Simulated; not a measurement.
# Ba5Cd2Sb4O2, a composed functional: a self-consistent calculation at fixed positions

Program: an electronic-structure code (development build), plane waves with its own PAW datasets. The cell is strained, with displaced atoms. It was generated, and needn't be a real material.

## Input

Lengths are in Å, energies in eV and positions fractional. Keys for the starting density, mixing and convergence are left out.

```yaml
crystal:
  lattice:
    - [0.093564, 4.810633, -0.134158]
    - [8.298289, -2.241586, 0.265372]
    - [-0.494531, 2.644214, -9.513538]
  atoms:
    - { symbol: Ba, position: [0.021106, 0.340342, 0.297897] }
    - { symbol: Ba, position: [0.041334, 0.666297, 0.705607] }
    - { symbol: Ba, position: [0.252424, 0.980449, 0.324896] }
    - { symbol: Ba, position: [0.690439, 0.044198, 0.636867] }
    - { symbol: Ba, position: [0.015955, 0.982514, 0.973767] }
    - { symbol: Cd, position: [0.249022, 0.385839, 0.874871] }
    - { symbol: Cd, position: [0.697502, 0.637458, 0.098415] }
    - { symbol: Sb, position: [0.425064, 0.741804, 0.961993] }
    - { symbol: Sb, position: [0.618106, 0.278498, 0.021963] }
    - { symbol: Sb, position: [0.395868, 0.383001, 0.565536] }
    - { symbol: Sb, position: [0.626375, 0.645859, 0.403226] }
    - { symbol: O, position: [0.106614, 0.969447, 0.708638] }
    - { symbol: O, position: [0.881848, 0.071869, 0.301801] }
kpoints:
  mp_grid: { grid: [4, 2, 2], shift: [0.5, 0.0, 0.5] }
magnetization:
  spin_polarized: false
scf:
  occupations: { method: methfessel_paxton, width: 0.207 }
  lower_state_search: "off"
hamiltonian:
  pseudopotentials: { kind: paw }
  xc: { exchange: r2scan, correlation: pbesol }
total_charge: -2
basis:
  ecutwfc: 500
```

## Result

- Free energy: -73591.5154 eV per cell, -5660.8858 eV per atom (its zero depends on the PAW datasets)
- Energy extrapolated to zero smearing: -73591.5132 eV per cell
- Valence electrons: 164
- k-points at the start of the run: 8
- Spin: not polarised

Electrons near each atom are the smooth valence density's integral over a sphere (radii in Å: Ba 1.40, Cd 1.40, Sb 1.40, O 0.95). The spheres may overlap, only waves up to 11 Å⁻¹ are summed, and the values aren't ionic charges.

| Atom | Electrons |
|---|---|
| Ba 1 | 7.56 |
| Ba 2 | 7.49 |
| Ba 3 | 7.54 |
| Ba 4 | 7.42 |
| Ba 5 | 7.55 |
| Cd 6 | 18.78 |
| Cd 7 | 18.91 |
| Sb 8 | 13.46 |
| Sb 9 | 13.29 |
| Sb 10 | 13.31 |
| Sb 11 | 13.28 |
| O 12 | 5.68 |
| O 13 | 5.77 |

Long-wave Fourier components of the smooth valence density, as its integral over the cell times exp(-iG·r), in electrons:

| h k l | d, Å | Re | Im |
|---|---|---|---|
| 0 0 1 | 9.420 | 22.8 | 1.84 |
| 0 1 0 | 8.314 | -21.3 | 2.23 |
| 0 1 -1 | 6.506 | -15.6 | 5.80 |
| 0 1 1 | 5.993 | -0.51 | 3.41 |
| 0 0 2 | 4.710 | 21.5 | 7.41 |
| 1 0 1 | 4.563 | 22.8 | 4.81 |
| 1 -1 1 | 4.512 | -7.77 | -3.04 |
| 1 0 0 | 4.498 | -18.1 | -0.08 |
| 1 -1 0 | 4.360 | 38.2 | 7.35 |
| 0 1 -2 | 4.251 | -21.1 | 3.68 |
| 0 2 0 | 4.157 | -5.58 | 0.93 |
| 0 1 2 | 3.960 | -11.5 | 1.27 |
| 0 2 -1 | 3.925 | 2.86 | -2.11 |
| 1 -1 2 | 3.830 | -15.4 | 0.39 |

This state isn't known to be the ground state.
